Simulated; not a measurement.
# Dy2, PBE: a self-consistent calculation at fixed positions

Program: an electronic-structure code (development build), plane waves with its own PAW datasets. The cell is a known structure type with other elements put in, then strained and with its atoms displaced. It was generated, and needn't be a real material.

## Input

Lengths are in Å, energies in eV and positions fractional. Keys for the starting density, mixing and convergence are left out.

```yaml
crystal:
  lattice:
    - [3.612501, -0.000713, -0.002182]
    - [-1.806868, 3.125045, 0.007553]
    - [-0.003451, 0.011797, 5.698435]
  atoms:
    - { symbol: Dy, position: [0.335909, 0.703888, 0.24751] }
    - { symbol: Dy, position: [0.650752, 0.293802, 0.749604] }
kpoints:
  mp_grid: { grid: [6, 6, 3], shift: [0.0, 0.0, 0.0] }
magnetization:
  spin_polarized: false
scf:
  occupations: { method: fermi_dirac }
  lower_state_search: "off"
hamiltonian:
  pseudopotentials: { kind: paw }
  xc: pbe
basis:
  ecutwfc: 420
```

## Result

- Free energy: -21203.7614 eV per cell, -10601.8807 eV per atom (its zero depends on the PAW datasets)
- Energy extrapolated to zero smearing: -21203.0116 eV per cell
- Valence electrons: 40
- k-points at the start of the run: 56
- Spin: not polarised

Electrons near each atom are the smooth valence density's integral over a sphere (radii in Å: Dy 1.40). The spheres may overlap, only waves up to 11 Å⁻¹ are summed, and the values aren't ionic charges.

| Atom | Electrons |
|---|---|
| Dy 1 | 17.92 |
| Dy 2 | 17.92 |

Long-wave Fourier components of the smooth valence density, as its integral over the cell times exp(-iG·r), in electrons:

| h k l | d, Å | Re | Im |
|---|---|---|---|
| 0 0 1 | 5.698 | 0.23 | 0.00 |
| 1 -1 0 | 3.128 | -16.8 | -0.58 |
| 1 0 0 | 3.127 | -14.3 | -0.60 |
| 0 1 0 | 3.125 | -7.22 | -0.05 |
| 0 0 2 | 2.849 | -24.3 | -0.44 |
| 1 -1 -1 | 2.746 | -18.2 | -0.47 |
| 0 1 1 | 2.745 | 22.7 | 0.37 |
| 1 0 1 | 2.743 | -19.9 | -1.01 |
| 1 0 -1 | 2.740 | 19.7 | 0.65 |
| 1 -1 1 | 2.739 | 17.9 | 0.78 |
| 0 1 -1 | 2.735 | -22.8 | 0.04 |
| 0 1 2 | 2.110 | 5.45 | 0.14 |
| 1 -1 -2 | 2.110 | 12.0 | 0.20 |
| 1 0 2 | 2.107 | 10.0 | 0.60 |

This state isn't known to be the ground state.
